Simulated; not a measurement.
# Al2K2O4, a composed functional: a self-consistent calculation at fixed positions

Program: an electronic-structure code (development build), plane waves with its own PAW datasets. The cell is strained, with displaced atoms. It was generated, and needn't be a real material.

## Input

Lengths are in Å, energies in eV and positions fractional. Keys for the starting density, mixing and convergence are left out.

```yaml
crystal:
  lattice:
    - [-0.002617, 3.856235, 3.857186]
    - [3.851946, -9.9e-05, 3.854669]
    - [3.852586, 3.854357, -0.000739]
  atoms:
    - { symbol: Al, position: [0.12596, 0.088984, 0.143512] }
    - { symbol: Al, position: [0.882719, 0.842554, 0.897772] }
    - { symbol: K, position: [0.365755, 0.394772, 0.35824] }
    - { symbol: K, position: [0.643459, 0.636532, 0.621862] }
    - { symbol: O, position: [0.007924, 0.007839, 0.993165] }
    - { symbol: O, position: [0.502728, 0.988479, 0.992439] }
    - { symbol: O, position: [0.0016, 0.025137, 0.481923] }
    - { symbol: O, position: [0.02765, 0.50458, 0.973531] }
kpoints:
  mp_grid: { grid: [2, 2, 2], shift: [0, 0, 0] }
magnetization:
  spin_polarized: false
scf:
  occupations: { method: fermi_dirac }
hamiltonian:
  pseudopotentials: { kind: paw }
  xc: { exchange: pbesol, correlation: pbesol, exx: { coeff: 0.385 } }
basis:
  ecutwfc: 420
```

## Result

The hybrid ran on the mesh above. Its free energy and density were then corrected to a 4×4×4 mesh, by adding the change that a PBEsol run showed between the two meshes.

- Free energy: -6380.6202 eV per cell, -797.5775 eV per atom (its zero depends on the PAW datasets)
- Valence electrons: 48
- k-points at the start of the run: 8
- Spin: not polarised

Electrons near each atom are the smooth valence density's integral over a sphere (radii in Å: Al 1.40, K 1.40, O 0.95). The spheres may overlap, only waves up to 11 Å⁻¹ are summed, and the values aren't ionic charges.

| Atom | Electrons |
|---|---|
| Al 1 | 6.37 |
| Al 2 | 5.65 |
| K 3 | 7.81 |
| K 4 | 7.81 |
| O 5 | 5.96 |
| O 6 | 5.91 |
| O 7 | 5.94 |
| O 8 | 5.95 |

Long-wave Fourier components of the smooth valence density, as the integral over the cell of the density times exp(-iG·r), in electrons:

| h k l | d, Å | Re | Im |
|---|---|---|---|
| 1 0 0 | 4.454 | 4.40 | -1.02 |
| 0 0 1 | 4.451 | 3.98 | 0.00 |
| 0 1 0 | 4.450 | 3.30 | 0.73 |
| 1 1 1 | 4.450 | -2.63 | -1.15 |
| 1 1 0 | 3.856 | -0.67 | -0.54 |
| 1 0 1 | 3.855 | -1.50 | -0.86 |
| 0 1 1 | 3.854 | -0.18 | 0.12 |
| 2 1 1 | 2.727 | -9.41 | 1.90 |
| 1 0 -1 | 2.727 | 9.43 | -1.76 |
| 1 -1 0 | 2.726 | 9.60 | 2.11 |
| 0 1 -1 | 2.726 | 9.72 | 0.58 |
| 1 1 2 | 2.725 | -9.47 | -0.93 |
| 1 2 1 | 2.725 | -9.34 | 0.66 |
| 2 1 0 | 2.326 | 13.6 | -0.68 |

This state isn't known to be the ground state.
